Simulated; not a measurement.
# In4Ca4Sn4, LDA: a self-consistent calculation at fixed positions

Program: an electronic-structure code (development build), plane waves with its own PAW datasets. The cell is a known structure type with other elements put in, then strained and with its atoms displaced. It was generated, and needn't be a real material.

## Input

Lengths are in Å, energies in eV and positions fractional. Keys for the starting density, mixing and convergence are left out.

```yaml
crystal:
  lattice:
    - [8.157511, -0.158048, 0.0806]
    - [-0.093703, 4.685916, -0.038132]
    - [0.089623, -0.071517, 9.461945]
  atoms:
    - { symbol: In, position: [0.65617, 0.267834, 0.09881] }
    - { symbol: In, position: [0.822486, 0.693966, 0.549337] }
    - { symbol: In, position: [0.106357, 0.1764, 0.431053] }
    - { symbol: In, position: [0.337267, 0.763503, 0.935941] }
    - { symbol: Ca, position: [0.50982, 0.215302, 0.707604] }
    - { symbol: Ca, position: [0.986073, 0.764515, 0.179553] }
    - { symbol: Ca, position: [0.007248, 0.251363, 0.858955] }
    - { symbol: Ca, position: [0.446524, 0.751272, 0.283381] }
    - { symbol: Sn, position: [0.281296, 0.219873, 0.102903] }
    - { symbol: Sn, position: [0.207021, 0.673862, 0.603872] }
    - { symbol: Sn, position: [0.747612, 0.291421, 0.355946] }
    - { symbol: Sn, position: [0.732414, 0.786477, 0.855252] }
kpoints:
  mp_grid: { grid: [3, 4, 2], shift: [0.0, 0.0, 0.5] }
magnetization:
  spin_polarized: false
scf:
  occupations: { method: fermi_dirac }
  lower_state_search: "off"
hamiltonian:
  pseudopotentials: { kind: paw }
  xc: lda
basis:
  ecutwfc: 420
```

## Result

- Free energy: -52441.0044 eV per cell, -4370.0837 eV per atom (its zero depends on the PAW datasets)
- Energy extrapolated to zero smearing: -52440.9059 eV per cell
- Valence electrons: 148
- k-points at the start of the run: 12
- Spin: not polarised

Electrons near each atom are the smooth valence density's integral over a sphere (radii in Å: In 1.40, Ca 1.40, Sn 1.40). The spheres may overlap, only waves up to 11 Å⁻¹ are summed, and the values aren't ionic charges.

| Atom | Electrons |
|---|---|
| In 1 | 11.55 |
| In 2 | 11.48 |
| In 3 | 11.46 |
| In 4 | 11.52 |
| Ca 5 | 8.35 |
| Ca 6 | 8.39 |
| Ca 7 | 8.39 |
| Ca 8 | 8.40 |
| Sn 9 | 12.39 |
| Sn 10 | 12.23 |
| Sn 11 | 12.43 |
| Sn 12 | 12.27 |

Long-wave Fourier components of the smooth valence density, as its integral over the cell times exp(-iG·r), in electrons:

| h k l | d, Å | Re | Im |
|---|---|---|---|
| 0 0 1 | 9.460 | 3.92 | -4.91 |
| 1 0 0 | 8.152 | 1.55 | 1.69 |
| 1 0 1 | 6.234 | -14.8 | -4.02 |
| 1 0 -1 | 6.118 | -16.5 | -4.49 |
| 0 0 2 | 4.730 | 6.24 | 0.56 |
| 0 1 0 | 4.683 | -0.23 | -0.33 |
| 0 1 -1 | 4.222 | 25.5 | -2.70 |
| 0 1 1 | 4.172 | -10.6 | -5.12 |
| 1 -1 0 | 4.131 | -4.07 | -5.80 |
| 1 0 2 | 4.125 | -4.65 | -3.82 |
| 2 0 0 | 4.076 | -24.0 | -1.92 |
| 1 0 -2 | 4.058 | 24.0 | -13.7 |
| 1 1 0 | 3.994 | 2.55 | -3.47 |
| 1 -1 1 | 3.818 | -6.85 | 4.77 |

This state isn't known to be the ground state.
